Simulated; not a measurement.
# Y2Os4Ga4Be2Li2Sb2, r2SCAN: a self-consistent calculation at fixed positions

Program: an electronic-structure code (development build), plane waves with its own PAW datasets. The cell is a stack of two films. It was generated, and needn't be a real material.

## Input

Lengths are in Å, energies in eV and positions fractional. Keys for the starting density, mixing and convergence are left out.

```yaml
crystal:
  lattice:
    - [7.997114, -0.012228, 0.11227]
    - [1.072034, -4.161524, 0.028045]
    - [0.125481, -0.029314, 8.996875]
  atoms:
    - { symbol: "Y", position: [0.929149, 0.594292, 0.129322] }
    - { symbol: "Y", position: [0.539967, 0.729117, 0.440843] }
    - { symbol: Os, position: [0.341429, 0.368256, 0.225111] }
    - { symbol: Os, position: [0.933597, 0.551179, 0.510314] }
    - { symbol: Os, position: [0.54309, 0.768486, 0.081657] }
    - { symbol: Os, position: [0.135806, 0.994548, 0.363574] }
    - { symbol: Ga, position: [0.252242, 0.92855, 0.096843] }
    - { symbol: Ga, position: [0.840215, 0.138598, 0.395184] }
    - { symbol: Ga, position: [0.665741, 0.220264, 0.181058] }
    - { symbol: Ga, position: [0.254329, 0.426887, 0.463253] }
    - { symbol: Be, position: [0.094826, 0.10962, 0.730389] }
    - { symbol: Be, position: [0.636179, 0.838682, 0.689592] }
    - { symbol: Li, position: [0.329172, 0.525205, 0.674754] }
    - { symbol: Li, position: [0.669347, 0.279386, 0.83545] }
    - { symbol: Sb, position: [0.431286, 0.938085, 0.856934] }
    - { symbol: Sb, position: [0.950194, 0.671153, 0.800736] }
kpoints:
  mp_grid: { grid: [3, 4, 2], shift: [0.5, 0.5, 0.0] }
magnetization:
  spin_polarized: false
scf:
  occupations: { method: cold, width: 0.0108 }
  lower_state_search: "off"
hamiltonian:
  pseudopotentials: { kind: paw }
  xc: r2scan
basis:
  ecutwfc: 500
```

## Result

- Free energy: -82061.2601 eV per cell, -5128.8288 eV per atom (its zero depends on the PAW datasets)
- Energy extrapolated to zero smearing: -82061.2599 eV per cell
- Valence electrons: 178
- k-points at the start of the run: 12
- Spin: not polarised

Electrons near each atom are the smooth valence density's integral over a sphere (radii in Å: Y 1.40, Os 1.40, Ga 1.40, Be 1.31, Li 1.40, Sb 1.40). The spheres may overlap, only waves up to 11 Å⁻¹ are summed, and the values aren't ionic charges.

| Atom | Electrons |
|---|---|
| Y 1 | 8.78 |
| Y 2 | 8.87 |
| Os 3 | 15.01 |
| Os 4 | 14.86 |
| Os 5 | 15.30 |
| Os 6 | 14.93 |
| Ga 7 | 12.69 |
| Ga 8 | 12.71 |
| Ga 9 | 12.53 |
| Ga 10 | 12.89 |
| Be 11 | 1.53 |
| Be 12 | 1.99 |
| Li 13 | 3.05 |
| Li 14 | 2.69 |
| Sb 15 | 13.68 |
| Sb 16 | 13.32 |

Long-wave Fourier components of the smooth valence density, as its integral over the cell times exp(-iG·r), in electrons:

| h k l | d, Å | Re | Im |
|---|---|---|---|
| 0 0 1 | 8.994 | -5.95 | -39.6 |
| 1 0 0 | 7.739 | -1.59 | -11.7 |
| 1 0 1 | 5.942 | -36.6 | 8.70 |
| 1 0 -1 | 5.794 | -20.2 | -6.35 |
| 0 0 2 | 4.497 | 3.20 | 7.96 |
| 0 1 0 | 4.160 | -0.39 | 12.1 |
| 1 1 0 | 4.120 | -13.4 | -5.96 |
| 1 0 2 | 3.932 | 7.05 | 12.9 |
| 2 0 0 | 3.870 | 4.69 | 17.4 |
| 1 0 -2 | 3.846 | 0.15 | -13.3 |
| 0 1 1 | 3.785 | -3.27 | 9.98 |
| 1 1 1 | 3.774 | -5.39 | -33.7 |
| 0 1 -1 | 3.767 | 37.8 | 20.1 |
| 1 1 -1 | 3.718 | -4.49 | 9.97 |

This state isn't known to be the ground state.
